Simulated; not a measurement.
# HoB2, HSE06: a self-consistent calculation at fixed positions

Program: an electronic-structure code (development build), plane waves with its own PAW datasets. The cell is a known structure type with other elements put in, at an estimated volume. It was generated, and needn't be a real material.

## Input

Lengths are in Å, energies in eV and positions fractional. Keys for the starting density, mixing and convergence are left out.

```yaml
crystal:
  lattice:
    - [0.0, 2.567278, 2.567278]
    - [2.567278, 0.0, 2.567278]
    - [2.567278, 2.567278, 0.0]
  atoms:
    - { symbol: Ho, position: [0.0, 0.0, 0.0] }
    - { symbol: B, position: [0.25, 0.25, 0.25] }
    - { symbol: B, position: [0.75, 0.75, 0.75] }
kpoints:
  mp_grid: { grid: [4, 4, 4], shift: [0, 0, 0] }
magnetization:
  spin_polarized: false
scf:
  occupations: { method: fermi_dirac }
hamiltonian:
  pseudopotentials: { kind: paw }
  xc: hse06
basis:
  ecutwfc: 420
```

## Result

The hybrid ran on the mesh above. Its free energy and density were then corrected to a 6×6×6 mesh, by adding the change that a PBE run showed between the two meshes.

- Free energy: -11621.6833 eV per cell, -3873.8944 eV per atom (its zero depends on the PAW datasets)
- Valence electrons: 27
- Spin: not polarised

Electrons near each atom are the smooth valence density's integral over a sphere (radii in Å: Ho 1.40, B 1.15). The spheres may overlap, only waves up to 11 Å⁻¹ are summed, and the values aren't ionic charges.

| Atom | Electrons |
|---|---|
| Ho 1 | 19.97 |
| B 2 | 2.86 |
| B 3 | 2.86 |

Long-wave Fourier components of the smooth valence density, as the integral over the cell of the density times exp(-iG·r), in electrons:

| h k l | d, Å | Re | Im |
|---|---|---|---|
| 0 0 1 | 2.964 | 13.4 | 0.00 |
| 0 1 0 | 2.964 | 13.4 | 0.00 |
| 1 0 0 | 2.964 | 13.4 | 0.00 |
| 1 1 1 | 2.964 | 13.4 | 0.00 |
| 0 1 1 | 2.567 | 9.97 | 0.00 |
| 1 0 1 | 2.567 | 9.97 | 0.00 |
| 1 1 0 | 2.567 | 9.98 | 0.00 |
| 0 1 -1 | 1.815 | 8.66 | 0.00 |
| 1 0 -1 | 1.815 | 8.66 | 0.00 |
| 1 1 2 | 1.815 | 8.59 | 0.00 |
| 1 2 1 | 1.815 | 8.66 | 0.00 |
| 1 -1 0 | 1.815 | 8.59 | 0.00 |
| 2 1 1 | 1.815 | 8.66 | 0.00 |
| 0 1 2 | 1.548 | 6.20 | 0.00 |

A later search on this cell and these settings reached a lower state, so the state above isn't the ground state. Spin polarisation was switched off, and a magnetic state may lie much lower.
